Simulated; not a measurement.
# Ge4N4C2, BLYP: a self-consistent calculation at fixed positions

Program: an electronic-structure code (development build), plane waves with its own PAW datasets. The cell is a known structure type with other elements put in, at an estimated volume. It was generated, and needn't be a real material.

## Input

Lengths are in Å, energies in eV and positions fractional. Keys for the starting density, mixing and convergence are left out.

```yaml
crystal:
  lattice:
    - [4.683929, 2.890449, 0.0]
    - [4.683929, -2.890449, 0.0]
    - [0.0, 0.0, -5.133308]
  atoms:
    - { symbol: Ge, position: [0.321, 0.029, 0.648] }
    - { symbol: Ge, position: [0.679, 0.971, 0.148] }
    - { symbol: Ge, position: [0.971, 0.679, 0.648] }
    - { symbol: Ge, position: [0.029, 0.321, 0.148] }
    - { symbol: "N", position: [0.341, 0.063, 0.302] }
    - { symbol: "N", position: [0.659, 0.937, 0.802] }
    - { symbol: "N", position: [0.937, 0.659, 0.302] }
    - { symbol: "N", position: [0.063, 0.341, 0.802] }
    - { symbol: C, position: [0.265, 0.735, 0.77] }
    - { symbol: C, position: [0.735, 0.265, 0.27] }
kpoints:
  mp_grid: { grid: [4, 4, 4], shift: [0.0, 0.0, 0.5] }
magnetization:
  spin_polarized: false
scf:
  occupations: { method: fermi_dirac }
  lower_state_search: "off"
hamiltonian:
  pseudopotentials: { kind: paw }
  xc: blyp
basis:
  ecutwfc: 420
```

## Result

- Free energy: -19255.4396 eV per cell, -1925.5440 eV per atom (its zero depends on the PAW datasets)
- Energy extrapolated to zero smearing: -19255.3386 eV per cell
- Valence electrons: 84
- k-points at the start of the run: 14
- Spin: not polarised

Electrons near each atom are the smooth valence density's integral over a sphere (radii in Å: Ge 1.40, N 1.02, C 1.06). The spheres may overlap, only waves up to 11 Å⁻¹ are summed, and the values aren't ionic charges.

| Atom | Electrons |
|---|---|
| Ge 1 | 14.35 |
| Ge 2 | 14.35 |
| Ge 3 | 14.35 |
| Ge 4 | 14.35 |
| N 5 | 5.15 |
| N 6 | 5.15 |
| N 7 | 5.15 |
| N 8 | 5.15 |
| C 9 | 3.62 |
| C 10 | 3.62 |

Long-wave Fourier components of the smooth valence density, as its integral over the cell times exp(-iG·r), in electrons:

| h k l | d, Å | Re | Im |
|---|---|---|---|
| 0 1 0 | 4.920 | 15.6 | 0.00 |
| 1 0 0 | 4.920 | 15.6 | 0.00 |
| 1 1 0 | 4.684 | -34.8 | 0.00 |
| 0 1 1 | 3.552 | -14.0 | -9.37 |
| 0 1 -1 | 3.552 | 14.0 | -9.37 |
| 1 0 1 | 3.552 | 14.0 | 9.37 |
| 1 0 -1 | 3.552 | -14.0 | 9.37 |
| 1 -1 0 | 2.890 | -16.8 | 0.00 |
| 2 1 0 | 2.747 | -28.8 | 0.00 |
| 1 2 0 | 2.747 | -28.8 | 0.00 |
| 0 0 2 | 2.567 | -23.8 | -25.1 |
| 1 -1 1 | 2.519 | 15.0 | 24.2 |
| 1 -1 -1 | 2.519 | -15.0 | 24.2 |
| 0 2 0 | 2.460 | 3.17 | 0.00 |

This state isn't known to be the ground state.
